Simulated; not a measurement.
# Tl2HgGeLa4, r2SCAN: a self-consistent calculation at fixed positions

Program: an electronic-structure code (development build), plane waves with its own PAW datasets. The cell is a known structure type with other elements put in, at an estimated volume. It was generated, and needn't be a real material.

## Input

Lengths are in Å, energies in eV and positions fractional. Keys for the starting density, mixing and convergence are left out.

```yaml
crystal:
  lattice:
    - [-4.218108, 4.218108, 3.567658]
    - [4.218108, -4.218108, 3.567658]
    - [4.218108, 4.218108, -3.567658]
  atoms:
    - { symbol: Tl, position: [0.5, 0.0, 0.5] }
    - { symbol: Tl, position: [0.0, 0.5, 0.5] }
    - { symbol: Hg, position: [0.5, 0.5, 0.0] }
    - { symbol: Ge, position: [0.0, 0.0, 0.0] }
    - { symbol: La, position: [0.40113, 0.40113, 0.35148] }
    - { symbol: La, position: [0.59887, 0.95035, 0.0] }
    - { symbol: La, position: [0.04965, 0.04965, 0.64852] }
    - { symbol: La, position: [0.95035, 0.59887, 0.0] }
kpoints:
  mp_grid: { grid: [4, 4, 3], shift: [0.0, 0.0, 0.0] }
magnetization:
  spin_polarized: false
scf:
  occupations: { method: fermi_dirac }
  lower_state_search: "off"
hamiltonian:
  pseudopotentials: { kind: paw }
  xc: r2scan
basis:
  ecutwfc: 500
```

## Result

- Free energy: -66109.0257 eV per cell, -8263.6282 eV per atom (its zero depends on the PAW datasets)
- Energy extrapolated to zero smearing: -66108.9098 eV per cell
- Valence electrons: 104
- k-points at the start of the run: 17
- Spin: not polarised

Electrons near each atom are the smooth valence density's integral over a sphere (radii in Å: Tl 1.40, Hg 1.40, Ge 1.40, La 1.40). The spheres may overlap, only waves up to 11 Å⁻¹ are summed, and the values aren't ionic charges.

| Atom | Electrons |
|---|---|
| Tl 1 | 11.36 |
| Tl 2 | 11.36 |
| Hg 3 | 18.85 |
| Ge 4 | 13.46 |
| La 5 | 8.27 |
| La 6 | 8.27 |
| La 7 | 8.27 |
| La 8 | 8.27 |

Long-wave Fourier components of the smooth valence density, as its integral over the cell times exp(-iG·r), in electrons:

| h k l | d, Å | Re | Im |
|---|---|---|---|
| 0 0 1 | 5.965 | 15.0 | 0.00 |
| 1 -1 0 | 5.965 | 15.0 | 0.00 |
| 0 1 0 | 5.448 | -2.56 | 0.00 |
| 0 1 -1 | 5.448 | -2.56 | 0.00 |
| 1 0 0 | 5.448 | -2.56 | 0.00 |
| 1 0 -1 | 5.448 | -2.56 | 0.00 |
| 1 -1 1 | 4.218 | 31.0 | 0.00 |
| 1 -1 -1 | 4.218 | 31.0 | 0.00 |
| 1 1 -1 | 3.568 | 22.1 | 0.00 |
| 0 1 1 | 3.335 | -3.97 | 13.3 |
| 0 1 -2 | 3.335 | -3.97 | 13.3 |
| 1 0 1 | 3.335 | -3.97 | 13.3 |
| 1 0 -2 | 3.335 | -3.97 | 13.3 |
| 1 -2 0 | 3.335 | -3.97 | 13.3 |

This state isn't known to be the ground state.
